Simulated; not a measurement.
# O3VPt, HSE06: a self-consistent calculation at fixed positions

Program: an electronic-structure code (development build), plane waves with its own PAW datasets. The cell is a known structure type with other elements put in, then strained and with its atoms displaced. It was generated, and needn't be a real material.

## Input

Lengths are in Å, energies in eV and positions fractional. Keys for the starting density, mixing and convergence are left out.

```yaml
crystal:
  lattice:
    - [4.934296, -0.088498, 0.090475]
    - [2.273145, 4.775676, -0.038158]
    - [-2.336749, 1.112095, 4.146254]
  atoms:
    - { symbol: O, position: [0.310993, 0.237305, 0.940199] }
    - { symbol: V, position: [0.182459, 0.923615, 0.82197], spin: 2.0 }
    - { symbol: O, position: [0.036696, 0.749356, 0.552342] }
    - { symbol: O, position: [0.243023, 0.771928, 0.21609] }
    - { symbol: Pt, position: [0.259918, 0.384606, 0.345515] }
kpoints:
  mp_grid: { grid: [5, 4, 4], shift: [0, 0, 0] }
magnetization:
  spin_polarized: true
scf:
  occupations: { method: fermi_dirac }
hamiltonian:
  pseudopotentials: { kind: paw }
  xc: hse06
basis:
  ecutwfc: 420
```

## Result

- Free energy: -17131.6753 eV per cell, -3426.3351 eV per atom (its zero depends on the PAW datasets)
- Energy extrapolated to zero smearing: -17131.6746 eV per cell
- Valence electrons: 49
- k-points at the start of the run: 42
- Spin: collinear
- Total spin moment of the cell: about 1.0 μB

Electrons near each atom are the smooth valence density's integral over a sphere (radii in Å: O 0.95, V 1.40, Pt 1.40). The spheres may overlap, only waves up to 11 Å⁻¹ are summed, and the values aren't ionic charges. The spin moments are the program's own, from other spheres that don't overlap.

| Atom | Electrons | Spin moment, μB |
|---|---|---|
| O 1 | 5.51 | -0.11 |
| V 2 | 12.86 | 0.78 |
| O 3 | 5.68 | -0.13 |
| O 4 | 5.53 | -0.10 |
| Pt 5 | 16.53 | 0.04 |

Long-wave Fourier components of the smooth valence density, as its integral over the cell times exp(-iG·r), in electrons:

| h k l | d, Å | Re | Im |
|---|---|---|---|
| 0 1 0 | 4.685 | -0.54 | 0.60 |
| 0 0 1 | 4.206 | -2.20 | -3.91 |
| 1 0 -1 | 4.057 | 1.67 | -5.91 |
| 1 1 0 | 4.042 | 0.77 | 10.8 |
| 1 0 0 | 3.868 | 6.33 | -32.3 |
| 0 1 1 | 3.567 | 3.79 | 12.4 |
| 1 1 -1 | 3.567 | -7.51 | -17.7 |
| 0 1 -1 | 2.821 | 12.3 | -13.8 |
| 1 -1 -1 | 2.732 | -14.6 | -4.23 |
| 1 2 0 | 2.611 | 14.5 | 5.82 |
| 1 1 1 | 2.525 | 9.72 | -3.73 |
| 1 -1 0 | 2.472 | 4.50 | -7.05 |
| 2 1 -1 | 2.459 | -8.61 | -1.21 |
| 1 0 -2 | 2.442 | -13.4 | 8.90 |

This state isn't known to be the ground state. A hybrid can settle in a wrong state on a partly filled d or f shell, so these values are doubtful.
